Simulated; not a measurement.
# CdTiNa2Se4, PBE +U with spin-orbit coupling: a self-consistent calculation at fixed positions

Program: an electronic-structure code (development build), plane waves with its own PAW datasets. The cell is a known structure type with other elements put in, at an estimated volume. It was generated, and needn't be a real material.

## Input

Lengths are in Å, energies in eV and positions fractional. Keys for the starting density, mixing and convergence are left out.

```yaml
crystal:
  lattice:
    - [4.759996, 4.831278, 0.0]
    - [4.759996, -4.831278, 0.0]
    - [4.767278, 0.0, -4.795657]
  atoms:
    - { symbol: Cd, position: [0.0054, 0.9946, 0.5] }
    - { symbol: Ti, position: [0.25505, 0.74495, 0.0], spin: 1, spin_axis: [0.70501, 0.0, -0.7092] }
    - { symbol: Na, position: [0.7966, 0.2034, 0.0] }
    - { symbol: Na, position: [0.5373, 0.4627, 0.5] }
    - { symbol: Se, position: [0.6156, 0.8502, 0.9741] }
    - { symbol: Se, position: [0.1498, 0.3844, 0.0259] }
    - { symbol: Se, position: [0.3335, 0.0803, 0.5618] }
    - { symbol: Se, position: [0.9197, 0.6665, 0.4382] }
kpoints:
  mp_grid: { grid: [3, 3, 4], shift: [0.5, 0.5, 0.0] }
magnetization:
  noncollinear: true
  spin_orbit: true
scf:
  occupations: { method: fermi_dirac }
hamiltonian:
  pseudopotentials: { kind: paw_fr }
  xc: pbe
  hubbard:
    projectors: all-electron-ortho-atomic
    sites: [{ species: Ti, l: d, u_eff: 5.68 }]
basis:
  ecutwfc: 420
```

## Result

- Free energy: -35608.9478 eV per cell, -4451.1185 eV per atom (its zero depends on the PAW datasets)
- Energy extrapolated to zero smearing: -35608.9477 eV per cell
- Valence electrons: 114
- k-points at the start of the run: 24
- Spin: spinor wavefunctions
- Total spin moment of the cell: about (0.0, 0.0, 0.0) μB

Electrons near each atom are the smooth valence density's integral over a sphere (radii in Å: Cd 1.40, Ti 1.40, Na 1.40, Se 1.40). The spheres may overlap, only waves up to 11 Å⁻¹ are summed, and the values aren't ionic charges. The spin moments are the program's own, under a smooth weight round each atom that overlaps its neighbours', so an atom can show some of a neighbour's spin and they needn't add up to the total.

| Atom | Electrons | Spin moment (x, y, z), μB |
|---|---|---|
| Cd 1 | 18.85 | 0.00, 0.00, 0.00 |
| Ti 2 | 10.79 | 0.02, 0.00, -0.02 |
| Na 3 | 8.23 | 0.00, 0.00, 0.00 |
| Na 4 | 8.33 | 0.00, 0.00, 0.00 |
| Se 5 | 15.14 | 0.00, 0.00, 0.00 |
| Se 6 | 15.14 | 0.00, 0.00, 0.00 |
| Se 7 | 15.14 | 0.00, 0.00, 0.00 |
| Se 8 | 15.14 | 0.00, 0.00, 0.00 |

Eigenvalues of the Hubbard occupation matrices (spin and orbital together):

- Ti 2 3d: 0.11 0.11 0.13 0.13 0.25 0.25 0.29 0.30 0.40 0.41

Long-wave Fourier components of the smooth valence density, as its integral over the cell times exp(-iG·r), in electrons:

| h k l | d, Å | Re | Im |
|---|---|---|---|
| 0 1 1 | 5.540 | -11.0 | 11.0 |
| 1 0 1 | 5.540 | -11.0 | -11.0 |
| 0 1 0 | 5.534 | 14.7 | 8.50 |
| 1 0 0 | 5.534 | 14.7 | -8.50 |
| 1 -1 0 | 4.831 | 9.91 | 0.11 |
| 0 0 1 | 4.796 | -5.76 | 0.00 |
| 1 1 1 | 4.760 | -5.84 | 0.00 |
| 1 -1 1 | 3.404 | -31.6 | 53.5 |
| 1 -1 -1 | 3.404 | -31.6 | 53.5 |
| 0 2 1 | 3.391 | -36.7 | 36.6 |
| 2 0 1 | 3.391 | -36.7 | -36.6 |
| 1 1 2 | 3.381 | -6.98 | 0.00 |
| 1 1 0 | 3.376 | -7.08 | 0.00 |
| 1 -2 -1 | 2.908 | -10.9 | -6.51 |

This state isn't known to be the ground state.
